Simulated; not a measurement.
# Cu2Cl2Ba2, PBE: a self-consistent calculation at fixed positions

Program: an electronic-structure code (development build), plane waves with its own PAW datasets. The cell is a known structure type with other elements put in, then strained and with its atoms displaced. It was generated, and needn't be a real material.

## Input

Lengths are in Å, energies in eV and positions fractional. Keys for the starting density, mixing and convergence are left out.

```yaml
crystal:
  lattice:
    - [4.628829, 0.087238, 0.133136]
    - [-2.238864, 4.104566, -0.010339]
    - [0.265878, 0.129664, 9.550066]
  atoms:
    - { symbol: Cu, position: [0.324534, 0.627583, 0.753605] }
    - { symbol: Cu, position: [0.628045, 0.350414, 0.256015] }
    - { symbol: Cl, position: [0.375811, 0.68323, 0.220188] }
    - { symbol: Cl, position: [0.54683, 0.329639, 0.727227] }
    - { symbol: Ba, position: [0.912422, 0.962993, 0.995271] }
    - { symbol: Ba, position: [0.984488, 0.921304, 0.510123] }
kpoints:
  mp_grid: { grid: [5, 4, 2], shift: [0.0, 0.5, 0.0] }
magnetization:
  spin_polarized: false
scf:
  occupations: { method: fermi_dirac }
  lower_state_search: "off"
hamiltonian:
  pseudopotentials: { kind: paw }
  xc: pbe
basis:
  ecutwfc: 420
```

## Result

- Free energy: -27311.3395 eV per cell, -4551.8899 eV per atom (its zero depends on the PAW datasets)
- Energy extrapolated to zero smearing: -27311.2827 eV per cell
- Valence electrons: 72
- k-points at the start of the run: 20
- Spin: not polarised

Electrons near each atom are the smooth valence density's integral over a sphere (radii in Å: Cu 1.40, Cl 1.28, Ba 1.40). The spheres may overlap, only waves up to 11 Å⁻¹ are summed, and the values aren't ionic charges.

| Atom | Electrons |
|---|---|
| Cu 1 | 18.56 |
| Cu 2 | 18.27 |
| Cl 3 | 6.20 |
| Cl 4 | 6.31 |
| Ba 5 | 7.33 |
| Ba 6 | 7.31 |

Long-wave Fourier components of the smooth valence density, as its integral over the cell times exp(-iG·r), in electrons:

| h k l | d, Å | Re | Im |
|---|---|---|---|
| 0 0 1 | 9.536 | 0.02 | 0.85 |
| 0 0 2 | 4.768 | -31.9 | -1.76 |
| 0 1 0 | 4.145 | -15.5 | 2.56 |
| 1 0 0 | 4.099 | -17.0 | -1.51 |
| 1 -1 0 | 3.976 | 0.55 | -1.28 |
| 1 0 1 | 3.854 | 21.0 | 3.66 |
| 0 1 1 | 3.837 | -16.1 | -0.57 |
| 0 1 -1 | 3.766 | 17.1 | 2.65 |
| 1 -1 1 | 3.717 | -22.3 | 6.14 |
| 1 0 -1 | 3.684 | -21.5 | -2.82 |
| 1 -1 -1 | 3.624 | 21.6 | 5.27 |
| 1 0 2 | 3.209 | 29.3 | 7.11 |
| 0 0 3 | 3.179 | 0.29 | 0.74 |
| 0 1 2 | 3.169 | 30.2 | 3.60 |

This state isn't known to be the ground state.
